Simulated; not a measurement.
# S2Cs, PBE: a self-consistent calculation at fixed positions

Program: an electronic-structure code (development build), plane waves with its own PAW datasets. The cell is a crystal's, with a point defect. It was generated, and needn't be a real material.

## Input

Lengths are in Å, energies in eV and positions fractional. Keys for the starting density, mixing and convergence are left out.

```yaml
crystal:
  lattice:
    - [2.008527, 3.680905, -0.165248]
    - [-1.898053, 3.617122, -0.025541]
    - [-0.299321, -2.63964, 7.990601]
  atoms:
    - { symbol: S, position: [0.272471, 0.190416, 0.667671] }
    - { symbol: S, position: [0.708472, 0.759644, 0.281888] }
    - { symbol: Cs, position: [0.029242, 0.939871, 0.99403] }
kpoints:
  mp_grid: { grid: [5, 5, 3], shift: [0.0, 0.0, 0.5] }
magnetization:
  spin_polarized: false
scf:
  occupations: { method: fermi_dirac }
  lower_state_search: "off"
hamiltonian:
  pseudopotentials: { kind: paw }
  xc: pbe
basis:
  ecutwfc: 420
```

## Result

- Free energy: -7472.2308 eV per cell, -2490.7436 eV per atom (its zero depends on the PAW datasets)
- Energy extrapolated to zero smearing: -7472.0951 eV per cell
- Valence electrons: 21
- k-points at the start of the run: 38
- Spin: not polarised

Electrons near each atom are the smooth valence density's integral over a sphere (radii in Å: S 1.32, Cs 1.40). The spheres may overlap, only waves up to 11 Å⁻¹ are summed, and the values aren't ionic charges.

| Atom | Electrons |
|---|---|
| S 1 | 4.82 |
| S 2 | 4.89 |
| Cs 3 | 6.71 |

Long-wave Fourier components of the smooth valence density, as its integral over the cell times exp(-iG·r), in electrons:

| h k l | d, Å | Re | Im |
|---|---|---|---|
| 0 0 1 | 7.905 | 3.61 | -0.34 |
| 0 0 2 | 3.953 | -0.83 | -1.40 |
| 1 1 -1 | 3.630 | 6.32 | 0.76 |
| 1 1 0 | 3.435 | -2.33 | -0.60 |
| 1 0 -1 | 3.418 | -1.56 | -0.32 |
| 1 0 0 | 3.402 | 2.37 | -0.72 |
| 0 1 0 | 3.380 | 4.73 | 1.58 |
| 0 1 -1 | 3.236 | -2.43 | 1.16 |
| 1 1 -2 | 3.177 | 7.59 | -0.03 |
| 0 1 1 | 2.994 | 6.78 | 2.54 |
| 1 0 -2 | 2.926 | 6.32 | -1.67 |
| 1 0 1 | 2.896 | 7.40 | 0.66 |
| 1 1 1 | 2.821 | 3.90 | 1.20 |
| 0 1 -2 | 2.717 | 4.11 | 0.36 |

This state isn't known to be the ground state.
